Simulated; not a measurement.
# HgN2Cl2Ba2Cr2S4, r2SCAN: a self-consistent calculation at fixed positions

Program: an electronic-structure code (development build), plane waves with its own PAW datasets. The cell is a stack of two films. It was generated, and needn't be a real material.

## Input

Lengths are in Å, energies in eV and positions fractional. Keys for the starting density, mixing and convergence are left out.

```yaml
crystal:
  lattice:
    - [5.442869, -0.008385, 0.067167]
    - [0.006621, -4.145142, 0.046166]
    - [0.195098, -0.169804, 15.207161]
  atoms:
    - { symbol: Hg, position: [0.578837, 0.557437, 0.199559] }
    - { symbol: "N", position: [0.813579, 0.560993, 0.101125] }
    - { symbol: "N", position: [0.317867, 0.560696, 0.296593] }
    - { symbol: Cl, position: [0.823092, 0.071119, 0.297012] }
    - { symbol: Cl, position: [0.321222, 0.053936, 0.099921] }
    - { symbol: Ba, position: [0.705614, 0.817377, 0.486358] }
    - { symbol: Ba, position: [0.213747, 0.316932, 0.691295] }
    - { symbol: Cr, position: [0.216664, 0.307171, 0.928422] }
    - { symbol: Cr, position: [0.712164, 0.813219, 0.821335] }
    - { symbol: S, position: [0.712648, 0.312606, 0.909368] }
    - { symbol: S, position: [0.217613, 0.823928, 0.844] }
    - { symbol: S, position: [0.208229, 0.328527, 0.498489] }
    - { symbol: S, position: [0.713027, 0.812455, 0.672379] }
kpoints:
  mp_grid: { grid: [4, 4, 2], shift: [0.0, 0.5, 0.0] }
magnetization:
  spin_polarized: false
scf:
  occupations: { method: fermi_dirac, width: 0.0535 }
  lower_state_search: "off"
hamiltonian:
  pseudopotentials: { kind: paw }
  xc: r2scan
basis:
  ecutwfc: 500
```

## Result

- Free energy: -39078.2921 eV per cell, -3006.0225 eV per atom (its zero depends on the PAW datasets)
- Energy extrapolated to zero smearing: -39078.1846 eV per cell
- Valence electrons: 116
- k-points at the start of the run: 16
- Spin: not polarised

Electrons near each atom are the smooth valence density's integral over a sphere (radii in Å: Hg 1.40, N 1.02, Cl 1.28, Ba 1.40, Cr 1.40, S 1.32). The spheres may overlap, only waves up to 11 Å⁻¹ are summed, and the values aren't ionic charges.

| Atom | Electrons |
|---|---|
| Hg 1 | 18.83 |
| N 2 | 4.38 |
| N 3 | 4.30 |
| Cl 4 | 6.13 |
| Cl 5 | 6.08 |
| Ba 6 | 7.32 |
| Ba 7 | 7.37 |
| Cr 8 | 12.79 |
| Cr 9 | 13.08 |
| S 10 | 5.23 |
| S 11 | 5.39 |
| S 12 | 5.19 |
| S 13 | 5.40 |

Long-wave Fourier components of the smooth valence density, as its integral over the cell times exp(-iG·r), in electrons:

| h k l | d, Å | Re | Im |
|---|---|---|---|
| 0 0 1 | 15.201 | 17.2 | 2.47 |
| 0 0 2 | 7.600 | -16.1 | 6.21 |
| 1 0 0 | 5.441 | -15.5 | 7.73 |
| 1 0 1 | 5.165 | 2.07 | 8.66 |
| 1 0 -1 | 5.083 | -10.5 | -17.0 |
| 0 0 3 | 5.067 | -23.5 | 15.5 |
| 1 0 2 | 4.478 | 14.1 | -5.99 |
| 1 0 -2 | 4.373 | 9.70 | -22.8 |
| 0 1 0 | 4.144 | -12.2 | 4.52 |
| 0 1 1 | 4.021 | -5.45 | 8.78 |
| 0 1 -1 | 3.976 | -6.35 | -19.3 |
| 0 0 4 | 3.800 | -1.64 | 10.9 |
| 1 0 3 | 3.756 | 17.6 | -20.4 |
| 0 1 2 | 3.673 | 8.14 | -7.18 |

This state isn't known to be the ground state.
